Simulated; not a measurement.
# Fe2S2I2, PBE: a self-consistent calculation at fixed positions

Program: an electronic-structure code (development build), plane waves with its own PAW datasets. The cell is a known structure type with other elements put in, then strained and with its atoms displaced. It was generated, and needn't be a real material.

## Input

Lengths are in Å, energies in eV and positions fractional. Keys for the starting density, mixing and convergence are left out.

```yaml
crystal:
  lattice:
    - [4.297978, 0.00613, -0.039785]
    - [-2.14368, 3.70027, 0.004119]
    - [-0.098708, -2.512456, 10.265248]
  atoms:
    - { symbol: Fe, position: [0.385731, 0.759166, 0.144361] }
    - { symbol: Fe, position: [0.604711, 0.231591, 0.857126] }
    - { symbol: S, position: [0.297408, 0.587253, 0.899163] }
    - { symbol: S, position: [0.700282, 0.396421, 0.096102] }
    - { symbol: I, position: [0.113132, 0.221047, 0.343773] }
    - { symbol: I, position: [0.888479, 0.779784, 0.649372] }
kpoints:
  mp_grid: { grid: [5, 5, 2], shift: [0.0, 0.5, 0.5] }
magnetization:
  spin_polarized: false
scf:
  occupations: { method: cold, width: 0.011 }
  lower_state_search: "off"
hamiltonian:
  pseudopotentials: { kind: paw }
  xc: pbe
basis:
  ecutwfc: 420
```

## Result

- Free energy: -25788.3201 eV per cell, -4298.0533 eV per atom (its zero depends on the PAW datasets)
- Energy extrapolated to zero smearing: -25788.3201 eV per cell
- Valence electrons: 78
- k-points at the start of the run: 25
- Spin: not polarised

Electrons near each atom are the smooth valence density's integral over a sphere (radii in Å: Fe 1.40, S 1.32, I 1.40). The spheres may overlap, only waves up to 11 Å⁻¹ are summed, and the values aren't ionic charges.

| Atom | Electrons |
|---|---|
| Fe 1 | 15.16 |
| Fe 2 | 15.19 |
| S 3 | 5.14 |
| S 4 | 5.15 |
| I 5 | 14.96 |
| I 6 | 14.96 |

Long-wave Fourier components of the smooth valence density, as its integral over the cell times exp(-iG·r), in electrons:

| h k l | d, Å | Re | Im |
|---|---|---|---|
| 0 0 1 | 10.253 | 9.70 | -0.35 |
| 0 0 2 | 5.127 | -13.0 | -0.28 |
| 1 -1 0 | 3.691 | -1.24 | 0.02 |
| 1 0 0 | 3.686 | -3.52 | -0.69 |
| 0 1 -1 | 3.680 | -4.15 | -1.10 |
| 1 0 -1 | 3.634 | -2.70 | -0.01 |
| 1 -1 1 | 3.599 | -0.48 | 0.18 |
| 0 1 0 | 3.593 | 0.90 | -0.23 |
| 0 0 3 | 3.418 | -2.06 | 1.64 |
| 1 -1 -1 | 3.359 | -43.2 | 0.25 |
| 0 1 -2 | 3.348 | -43.9 | 0.10 |
| 1 0 1 | 3.324 | -42.8 | -0.90 |
| 1 0 -2 | 3.213 | -5.55 | 1.77 |
| 1 -1 2 | 3.162 | -3.62 | -0.82 |

This state isn't known to be the ground state.
